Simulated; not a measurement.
# Sc2Ge2Au2, r2SCAN: a self-consistent calculation at fixed positions

Program: an electronic-structure code (development build), plane waves with its own PAW datasets. The cell matches entry 1510169 of the Crystallography Open Database, at 1.043 times its volume per atom.

## Input

Lengths are in Å, energies in eV and positions fractional. Keys for the starting density, mixing and convergence are left out.

```yaml
crystal:
  lattice:
    - [2.184465, 3.783604, 0.0]
    - [-2.184465, 3.783604, 0.0]
    - [0.0, 0.0, 6.942302]
  atoms:
    - { symbol: Sc, position: [0.0, 0.0, 0.0012] }
    - { symbol: Sc, position: [0.0, 0.0, 0.5012] }
    - { symbol: Ge, position: [0.3333, 0.3334, 0.298] }
    - { symbol: Ge, position: [0.6666, 0.6667, 0.798] }
    - { symbol: Au, position: [0.3333, 0.3334, 0.7] }
    - { symbol: Au, position: [0.6666, 0.6667, 0.2] }
kpoints:
  mp_grid: { grid: [5, 5, 3], shift: [0.0, 0.0, 0.0] }
magnetization:
  spin_polarized: false
scf:
  occupations: { method: fermi_dirac, width: 0.0755 }
  lower_state_search: "off"
hamiltonian:
  pseudopotentials: { kind: paw }
  xc: r2scan
basis:
  ecutwfc: 500
```

## Result

- Free energy: -39218.7266 eV per cell, -6536.4544 eV per atom (its zero depends on the PAW datasets)
- Energy extrapolated to zero smearing: -39218.7158 eV per cell
- Valence electrons: 88
- k-points at the start of the run: 24
- Spin: not polarised

Electrons near each atom are the smooth valence density's integral over a sphere (radii in Å: Sc 1.40, Ge 1.40, Au 1.40). The spheres may overlap, only waves up to 11 Å⁻¹ are summed, and the values aren't ionic charges.

| Atom | Electrons |
|---|---|
| Sc 1 | 9.42 |
| Sc 2 | 9.42 |
| Ge 3 | 13.15 |
| Ge 4 | 13.15 |
| Au 5 | 18.03 |
| Au 6 | 18.03 |

Long-wave Fourier components of the smooth valence density, as its integral over the cell times exp(-iG·r), in electrons:

| h k l | d, Å | Re | Im |
|---|---|---|---|
| 0 1 0 | 3.784 | -9.93 | 0.01 |
| 1 0 0 | 3.784 | -9.93 | -0.01 |
| 1 1 0 | 3.784 | -9.92 | 0.00 |
| 0 0 2 | 3.471 | -24.4 | -3.78 |
| 0 1 1 | 3.322 | 4.06 | 12.1 |
| 0 1 -1 | 3.322 | -4.06 | 12.1 |
| 1 0 1 | 3.322 | 4.06 | 12.1 |
| 1 0 -1 | 3.322 | -4.06 | 12.1 |
| 1 1 1 | 3.322 | -4.06 | -12.1 |
| 1 1 -1 | 3.322 | 4.06 | -12.1 |
| 0 1 2 | 2.558 | 26.0 | 0.67 |
| 0 1 -2 | 2.558 | 26.0 | -0.68 |
| 1 0 2 | 2.558 | 26.0 | 0.68 |
| 1 0 -2 | 2.558 | 26.0 | -0.67 |

This state isn't known to be the ground state.
